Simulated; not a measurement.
# O8Al2Re2, PBE: a self-consistent calculation at fixed positions

Program: an electronic-structure code (development build), plane waves with its own PAW datasets. The cell is disordered. It was generated, and needn't be a real material.

## Input

Lengths are in Å, energies in eV and positions fractional. Keys for the starting density, mixing and convergence are left out.

```yaml
crystal:
  lattice:
    - [6.454445, 0.403396, -0.700827]
    - [-0.945728, 5.338043, 1.219016]
    - [-0.566214, 0.485469, 4.244024]
  atoms:
    - { symbol: O, position: [0.139286, 0.650244, 0.424268] }
    - { symbol: O, position: [0.704561, 0.993597, 0.575074] }
    - { symbol: Al, position: [0.669297, 0.357349, 0.987264] }
    - { symbol: Al, position: [0.171382, 0.001959, 0.97602] }
    - { symbol: O, position: [0.195455, 0.637089, 0.871653] }
    - { symbol: O, position: [0.425018, 0.675024, 0.620163] }
    - { symbol: O, position: [0.922362, 0.771361, 0.539607] }
    - { symbol: O, position: [0.96456, 0.125596, 0.458079] }
    - { symbol: O, position: [0.971772, 0.347712, 0.777391] }
    - { symbol: O, position: [0.01466, 0.44967, 0.158921] }
    - { symbol: Re, position: [0.587745, 0.807387, 0.117158] }
    - { symbol: Re, position: [0.376374, 0.274945, 0.423891] }
kpoints:
  mp_grid: { grid: [3, 4, 5], shift: [0.5, 0.0, 0.0] }
magnetization:
  spin_polarized: false
scf:
  occupations: { method: fermi_dirac }
  lower_state_search: "off"
hamiltonian:
  pseudopotentials: { kind: paw }
  xc: pbe
basis:
  ecutwfc: 420
```

## Result

- Free energy: -27318.0325 eV per cell, -2276.5027 eV per atom (its zero depends on the PAW datasets)
- Energy extrapolated to zero smearing: -27317.8674 eV per cell
- Valence electrons: 84
- k-points at the start of the run: 31
- Spin: not polarised

Electrons near each atom are the smooth valence density's integral over a sphere (radii in Å: O 0.95, Al 1.40, Re 1.40). The spheres may overlap, only waves up to 11 Å⁻¹ are summed, and the values aren't ionic charges.

| Atom | Electrons |
|---|---|
| O 1 | 5.36 |
| O 2 | 5.37 |
| Al 3 | 1.81 |
| Al 4 | 1.88 |
| O 5 | 5.37 |
| O 6 | 5.40 |
| O 7 | 5.32 |
| O 8 | 5.37 |
| O 9 | 5.38 |
| O 10 | 5.38 |
| Re 11 | 13.02 |
| Re 12 | 13.09 |

Long-wave Fourier components of the smooth valence density, as its integral over the cell times exp(-iG·r), in electrons:

| h k l | d, Å | Re | Im |
|---|---|---|---|
| 1 0 0 | 6.320 | 0.08 | -4.66 |
| 0 1 0 | 5.203 | -4.47 | 6.80 |
| 1 -1 0 | 4.138 | -2.88 | 19.0 |
| 0 0 1 | 3.962 | -14.5 | -3.66 |
| 1 1 0 | 3.906 | -10.9 | 8.12 |
| 0 1 1 | 3.811 | -6.42 | 6.29 |
| 1 0 -1 | 3.702 | -2.43 | -1.50 |
| 1 -1 -1 | 3.662 | -8.64 | 12.1 |
| 2 0 0 | 3.160 | 13.2 | 0.56 |
| 1 0 1 | 3.094 | -2.59 | 7.78 |
| 1 1 1 | 2.972 | -5.22 | -5.98 |
| 2 -1 0 | 2.774 | -18.7 | 1.03 |
| 2 -1 -1 | 2.770 | 1.35 | -6.86 |
| 2 0 -1 | 2.749 | 3.51 | -11.3 |

This state isn't known to be the ground state.
